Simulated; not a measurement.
# SnTl2As2S6, PBE: a self-consistent calculation at fixed positions

Program: an electronic-structure code (development build), plane waves with its own PAW datasets. The cell is a slab in vacuum. It was generated, and needn't be a real material.

## Input

Lengths are in Å, energies in eV and positions fractional. Keys for the starting density, mixing and convergence are left out.

```yaml
crystal:
  lattice:
    - [6.640726, 0.0, 0.0]
    - [-0.001089, 7.121408, 0.0]
    - [0.0, 0.0, 22.05695345]
  atoms:
    - { symbol: Sn, position: [0.116679, 0.003393, 0.4376435] }
    - { symbol: Tl, position: [0.132391, 0.37343, 0.6108062] }
    - { symbol: Tl, position: [0.69549, 0.606084, 0.51637992] }
    - { symbol: As, position: [0.168878, 0.922212, 0.6143007] }
    - { symbol: As, position: [0.64612, 0.049196, 0.53082645] }
    - { symbol: S, position: [0.381844, 0.785368, 0.40000981] }
    - { symbol: S, position: [0.942928, 0.734931, 0.385366] }
    - { symbol: S, position: [0.122048, 0.743387, 0.51638549] }
    - { symbol: S, position: [0.854619, 0.166898, 0.47074619] }
    - { symbol: S, position: [0.36336, 0.221617, 0.49115318] }
    - { symbol: S, position: [0.65315, 0.227438, 0.614634] }
kpoints:
  mp_grid: { grid: [3, 3, 1], shift: [0.5, 0.0, 0.0] }
magnetization:
  spin_polarized: false
scf:
  occupations: { method: fermi_dirac }
  lower_state_search: "off"
hamiltonian:
  pseudopotentials: { kind: paw }
  xc: pbe
efield:
  axis: 3
  dipole_correction: true
basis:
  ecutwfc: 420
```

## Result

- Free energy: -44033.6451 eV per cell, -4003.0586 eV per atom (its zero depends on the PAW datasets)
- Energy extrapolated to zero smearing: -44033.5372 eV per cell
- Valence electrons: 106
- k-points at the start of the run: 5
- Spin: not polarised

Electrons near each atom are the smooth valence density's integral over a sphere (radii in Å: Sn 1.40, Tl 1.40, As 1.40, S 1.32). The spheres may overlap, only waves up to 11 Å⁻¹ are summed, and the values aren't ionic charges.

| Atom | Electrons |
|---|---|
| Sn 1 | 12.44 |
| Tl 2 | 11.11 |
| Tl 3 | 11.13 |
| As 4 | 13.56 |
| As 5 | 14.25 |
| S 6 | 5.00 |
| S 7 | 5.01 |
| S 8 | 5.14 |
| S 9 | 5.65 |
| S 10 | 5.21 |
| S 11 | 5.19 |

Long-wave Fourier components of the smooth valence density, as its integral over the cell times exp(-iG·r), in electrons:

| h k l | d, Å | Re | Im |
|---|---|---|---|
| 0 0 1 | 22.057 | -92.3 | 12.5 |
| 0 0 2 | 11.028 | 58.4 | -18.1 |
| 0 0 3 | 7.352 | -21.0 | 14.1 |
| 0 1 0 | 7.121 | 25.3 | 1.65 |
| 0 1 1 | 6.777 | -13.5 | -1.51 |
| 0 1 -1 | 6.777 | -31.6 | -0.52 |
| 1 0 0 | 6.641 | 12.6 | -7.70 |
| 1 0 1 | 6.359 | -4.75 | 4.27 |
| 1 0 -1 | 6.359 | -12.8 | 2.51 |
| 0 1 2 | 5.982 | 2.62 | 1.38 |
| 0 1 -2 | 5.982 | 27.8 | -2.35 |
| 1 0 2 | 5.689 | -4.39 | 7.49 |
| 1 0 -2 | 5.689 | 3.47 | 7.03 |
| 0 0 4 | 5.514 | -3.97 | -3.89 |

This state isn't known to be the ground state.
